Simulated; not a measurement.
# Ni2Se2Tl, BLYP: a self-consistent calculation at fixed positions

Program: an electronic-structure code (development build), plane waves with its own PAW datasets. The cell is a slab in vacuum. It was generated, and needn't be a real material.

## Input

Lengths are in Å, energies in eV and positions fractional. Keys for the starting density, mixing and convergence are left out.

```yaml
crystal:
  lattice:
    - [3.892199, 0.0, 0.0]
    - [-1.642678, 7.174151, 0.0]
    - [0.0, 0.0, 11.279659]
  atoms:
    - { symbol: Ni, position: [0.798302, 0.634537, 0.275623] }
    - { symbol: Ni, position: [0.266533, 0.552849, 0.126968] }
    - { symbol: Se, position: [0.408687, 0.797148, 0.267809] }
    - { symbol: Se, position: [0.673929, 0.363078, 0.169809] }
    - { symbol: Tl, position: [0.047465, 0.026966, 0.062998] }
kpoints:
  mp_grid: { grid: [5, 3, 1], shift: [0.0, 0.5, 0.0] }
magnetization:
  spin_polarized: false
scf:
  occupations: { method: fermi_dirac }
hamiltonian:
  pseudopotentials: { kind: paw }
  xc: blyp
basis:
  ecutwfc: 420
```

## Result

- Free energy: -34129.3355 eV per cell, -6825.8671 eV per atom (its zero depends on the PAW datasets)
- Energy extrapolated to zero smearing: -34129.2484 eV per cell
- Valence electrons: 81
- k-points at the start of the run: 8
- Spin: not polarised

Electrons near each atom are the smooth valence density's integral over a sphere (radii in Å: Ni 1.38, Se 1.40, Tl 1.40). The spheres may overlap, only waves up to 11 Å⁻¹ are summed, and the values aren't ionic charges.

| Atom | Electrons |
|---|---|
| Ni 1 | 17.82 |
| Ni 2 | 17.49 |
| Se 3 | 15.20 |
| Se 4 | 15.05 |
| Tl 5 | 11.14 |

Long-wave Fourier components of the smooth valence density, as the integral over the cell of the density times exp(-iG·r), in electrons:

| h k l | d, Å | Re | Im |
|---|---|---|---|
| 0 0 1 | 11.280 | 26.5 | -63.7 |
| 0 1 0 | 7.174 | -21.6 | 19.3 |
| 0 1 1 | 6.053 | 15.1 | 15.4 |
| 0 1 -1 | 6.053 | -24.0 | -28.8 |
| 0 0 2 | 5.640 | -29.9 | -27.6 |
| 0 1 2 | 4.434 | 6.61 | -6.28 |
| 0 1 -2 | 4.434 | 28.5 | -32.3 |
| 1 0 0 | 3.794 | -5.13 | 1.22 |
| 0 0 3 | 3.760 | -9.09 | 7.53 |
| 1 -1 0 | 3.714 | -1.38 | -2.82 |
| 1 0 1 | 3.596 | 9.18 | 0.09 |
| 1 0 -1 | 3.596 | -1.46 | -17.4 |
| 0 2 0 | 3.587 | 5.61 | -7.54 |
| 1 -1 1 | 3.528 | -1.90 | 9.55 |

This state isn't known to be the ground state. Spin polarisation was switched off, and a magnetic state may lie much lower.
